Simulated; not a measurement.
# Au4Cr2P8, r2SCAN: a self-consistent calculation at fixed positions

Program: an electronic-structure code (development build), plane waves with its own PAW datasets. The cell is a known structure type with other elements put in, then strained and with its atoms displaced. It was generated, and needn't be a real material.

## Input

Lengths are in Å, energies in eV and positions fractional. Keys for the starting density, mixing and convergence are left out.

```yaml
crystal:
  lattice:
    - [-3.05614, 4.173038, -0.047858]
    - [3.175743, -0.029993, 10.075994]
    - [3.232004, 4.302295, -0.02896]
  atoms:
    - { symbol: Au, position: [0.318871, 0.567555, 0.935242] }
    - { symbol: Au, position: [0.942141, 0.946119, 0.26058] }
    - { symbol: Au, position: [0.685845, 0.397262, 0.067628] }
    - { symbol: Au, position: [0.053195, 0.078624, 0.716394] }
    - { symbol: Cr, position: [0.105318, 0.237404, 0.149545] }
    - { symbol: Cr, position: [0.847979, 0.755301, 0.842883] }
    - { symbol: P, position: [0.114452, 0.597607, 0.401054] }
    - { symbol: P, position: [0.464634, 0.583189, 0.508802] }
    - { symbol: P, position: [0.506127, 0.910839, 0.429566] }
    - { symbol: P, position: [0.387252, 0.925246, 0.078931] }
    - { symbol: P, position: [0.901918, 0.430819, 0.556812] }
    - { symbol: P, position: [0.537928, 0.413239, 0.479473] }
    - { symbol: P, position: [0.470976, 0.098003, 0.561667] }
    - { symbol: P, position: [0.590621, 0.121342, 0.855054] }
kpoints:
  mp_grid: { grid: [4, 2, 4], shift: [0.0, 0.5, 0.0] }
magnetization:
  spin_polarized: false
scf:
  occupations: { method: gaussian, width: 0.0111 }
  lower_state_search: "off"
hamiltonian:
  pseudopotentials: { kind: paw }
  xc: r2scan
basis:
  ecutwfc: 500
```

## Result

- Free energy: -65476.7924 eV per cell, -4676.9137 eV per atom (its zero depends on the PAW datasets)
- Energy extrapolated to zero smearing: -65476.7924 eV per cell
- Valence electrons: 144
- k-points at the start of the run: 16
- Spin: not polarised

Electrons near each atom are the smooth valence density's integral over a sphere (radii in Å: Au 1.40, Cr 1.40, P 1.39). The spheres may overlap, only waves up to 11 Å⁻¹ are summed, and the values aren't ionic charges.

| Atom | Electrons |
|---|---|
| Au 1 | 18.04 |
| Au 2 | 18.25 |
| Au 3 | 18.01 |
| Au 4 | 18.24 |
| Cr 5 | 12.61 |
| Cr 6 | 12.53 |
| P 7 | 5.40 |
| P 8 | 5.55 |
| P 9 | 5.23 |
| P 10 | 5.05 |
| P 11 | 5.46 |
| P 12 | 5.60 |
| P 13 | 5.80 |
| P 14 | 5.27 |

Long-wave Fourier components of the smooth valence density, as its integral over the cell times exp(-iG·r), in electrons:

| h k l | d, Å | Re | Im |
|---|---|---|---|
| 0 1 0 | 10.065 | 2.79 | -6.67 |
| 0 2 0 | 5.033 | 23.9 | -2.40 |
| 0 0 1 | 4.996 | 23.8 | -0.42 |
| 0 1 1 | 4.982 | -25.4 | -3.11 |
| 1 -1 0 | 4.824 | 31.4 | 3.24 |
| 1 0 0 | 4.788 | 19.1 | 1.86 |
| 1 0 1 | 4.234 | 1.66 | -1.63 |
| 0 1 -1 | 4.097 | -9.24 | -0.69 |
| 0 2 1 | 4.074 | 24.4 | 1.97 |
| 1 -2 0 | 4.014 | 26.6 | -2.18 |
| 1 1 0 | 3.953 | 25.6 | -1.43 |
| 1 -1 1 | 3.929 | 2.61 | 3.76 |
| 1 1 1 | 3.877 | 8.14 | -3.31 |
| 0 3 0 | 3.355 | 3.55 | -1.29 |

This state isn't known to be the ground state.
